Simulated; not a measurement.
# Gd2Cs2Y2Se6, PBE: a self-consistent calculation at fixed positions

Program: an electronic-structure code (development build), plane waves with its own PAW datasets. The cell is a known structure type with other elements put in, then strained and with its atoms displaced. It was generated, and needn't be a real material.

## Input

Lengths are in Å, energies in eV and positions fractional. Keys for the starting density, mixing and convergence are left out.

```yaml
crystal:
  lattice:
    - [4.298994, 0.014928, 0.098713]
    - [2.122513, -7.997498, -0.076267]
    - [-0.257186, -0.18106, -11.620485]
  atoms:
    - { symbol: Gd, position: [0.997472, 0.008878, 0.999842] }
    - { symbol: Gd, position: [0.003907, 0.001907, 0.495421] }
    - { symbol: Cs, position: [0.747469, 0.498174, 0.749461] }
    - { symbol: Cs, position: [0.285615, 0.487712, 0.259094] }
    - { symbol: "Y", position: [0.499139, 0.071496, 0.749122] }
    - { symbol: "Y", position: [0.534113, 0.927255, 0.243892] }
    - { symbol: Se, position: [0.06532, 0.863213, 0.747786] }
    - { symbol: Se, position: [0.890598, 0.136052, 0.252585] }
    - { symbol: Se, position: [0.362003, 0.251133, 0.949068] }
    - { symbol: Se, position: [0.631709, 0.755998, 0.447436] }
    - { symbol: Se, position: [0.619919, 0.743481, 0.050635] }
    - { symbol: Se, position: [0.382135, 0.234198, 0.558354] }
kpoints:
  mp_grid: { grid: [4, 3, 2], shift: [0.0, 0.0, 0.0] }
magnetization:
  spin_polarized: false
scf:
  occupations: { method: fermi_dirac }
  lower_state_search: "off"
hamiltonian:
  pseudopotentials: { kind: paw }
  xc: pbe
basis:
  ecutwfc: 420
```

## Result

- Free energy: -70522.6840 eV per cell, -5876.8903 eV per atom (its zero depends on the PAW datasets)
- Energy extrapolated to zero smearing: -70521.7903 eV per cell
- Valence electrons: 172
- k-points at the start of the run: 14
- Spin: not polarised

Electrons near each atom are the smooth valence density's integral over a sphere (radii in Å: Gd 1.40, Cs 1.40, Y 1.40, Se 1.40). The spheres may overlap, only waves up to 11 Å⁻¹ are summed, and the values aren't ionic charges.

| Atom | Electrons |
|---|---|
| Gd 1 | 15.83 |
| Gd 2 | 15.84 |
| Cs 3 | 6.70 |
| Cs 4 | 6.70 |
| Y 5 | 9.06 |
| Y 6 | 9.01 |
| Se 7 | 15.15 |
| Se 8 | 15.19 |
| Se 9 | 15.06 |
| Se 10 | 15.08 |
| Se 11 | 15.03 |
| Se 12 | 15.16 |

Long-wave Fourier components of the smooth valence density, as its integral over the cell times exp(-iG·r), in electrons:

| h k l | d, Å | Re | Im |
|---|---|---|---|
| 0 0 1 | 11.607 | -0.30 | 0.11 |
| 0 1 0 | 8.002 | 56.1 | -1.56 |
| 0 1 1 | 6.686 | 2.35 | -0.67 |
| 0 1 -1 | 6.495 | -6.72 | -0.74 |
| 0 0 2 | 5.804 | 16.8 | 0.14 |
| 0 1 2 | 4.769 | 7.87 | -0.47 |
| 0 1 -2 | 4.630 | 8.23 | 0.79 |
| 1 0 0 | 4.155 | -3.38 | 4.34 |
| 1 1 0 | 4.143 | 0.25 | 2.68 |
| 0 2 0 | 4.001 | -11.0 | -3.32 |
| 1 0 -1 | 3.977 | -17.7 | -3.07 |
| 1 1 -1 | 3.946 | 14.7 | 0.41 |
| 0 0 3 | 3.869 | 3.28 | -0.45 |
| 1 1 1 | 3.859 | -14.0 | -3.98 |

This state isn't known to be the ground state.
